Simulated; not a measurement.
# La2Fe2O6, PBE with spin-orbit coupling: a self-consistent calculation at fixed positions

Program: an electronic-structure code (development build), plane waves with its own PAW datasets. The cell is strained, with displaced atoms. It was generated, and needn't be a real material.

## Input

Lengths are in Å, energies in eV and positions fractional. Keys for the starting density, mixing and convergence are left out.

```yaml
crystal:
  lattice:
    - [2.872397, 1.667267, 4.686393]
    - [-2.779251, 1.666315, 4.629255]
    - [0.045749, -3.106877, 4.577059]
  atoms:
    - { symbol: La, position: [0.247223, 0.258465, 0.252465] }
    - { symbol: La, position: [0.742327, 0.747512, 0.754174] }
    - { symbol: Fe, position: [0.995939, 0.998363, 0.99503] }
    - { symbol: Fe, position: [0.487317, 0.498382, 0.518452] }
    - { symbol: O, position: [0.310817, 0.198083, 0.739413] }
    - { symbol: O, position: [0.739826, 0.318755, 0.199461] }
    - { symbol: O, position: [0.194451, 0.742834, 0.312777] }
    - { symbol: O, position: [0.677052, 0.808268, 0.26137] }
    - { symbol: O, position: [0.2377, 0.699192, 0.825362] }
    - { symbol: O, position: [0.79574, 0.249192, 0.68459] }
kpoints:
  mp_grid: { grid: [4, 4, 4], shift: [0.0, 0.0, 0.5] }
magnetization:
  noncollinear: true
  spin_orbit: true
scf:
  occupations: { method: cold, width: 0.0119 }
hamiltonian:
  pseudopotentials: { kind: paw_fr }
  xc: pbe
basis:
  ecutwfc: 420
```

## Result

- Free energy: -24883.7822 eV per cell, -2488.3782 eV per atom (its zero depends on the PAW datasets)
- Energy extrapolated to zero smearing: -24883.7821 eV per cell
- Valence electrons: 90
- k-points at the start of the run: 32
- Spin: spinor wavefunctions, with every site's spin moment under 0.01 μB

Electrons near each atom are the smooth valence density's integral over a sphere (radii in Å: La 1.40, Fe 1.40, O 0.95). The spheres may overlap, only waves up to 11 Å⁻¹ are summed, and the values aren't ionic charges.

| Atom | Electrons |
|---|---|
| La 1 | 8.14 |
| La 2 | 8.12 |
| Fe 3 | 16.05 |
| Fe 4 | 16.34 |
| O 5 | 5.64 |
| O 6 | 5.63 |
| O 7 | 5.62 |
| O 8 | 5.63 |
| O 9 | 5.68 |
| O 10 | 5.64 |

Long-wave Fourier components of the smooth valence density, as its integral over the cell times exp(-iG·r), in electrons:

| h k l | d, Å | Re | Im |
|---|---|---|---|
| 1 0 0 | 4.639 | -1.12 | -0.78 |
| 1 1 1 | 4.628 | -0.01 | 1.17 |
| 0 1 0 | 4.589 | -0.95 | 0.15 |
| 0 0 1 | 4.467 | -0.67 | 1.56 |
| 1 1 0 | 3.995 | 22.9 | 1.95 |
| 1 0 1 | 3.983 | 22.9 | 0.01 |
| 0 1 1 | 3.920 | 22.7 | 1.12 |
| 2 1 1 | 2.872 | 21.8 | 0.63 |
| 1 -1 0 | 2.825 | 19.0 | 0.60 |
| 1 2 1 | 2.825 | 21.5 | 2.26 |
| 0 1 -1 | 2.772 | 18.6 | 1.28 |
| 1 0 -1 | 2.772 | 19.5 | 1.10 |
| 1 1 2 | 2.764 | 21.5 | 0.00 |
| 2 2 1 | 2.436 | -0.62 | 0.80 |

This state isn't known to be the ground state.
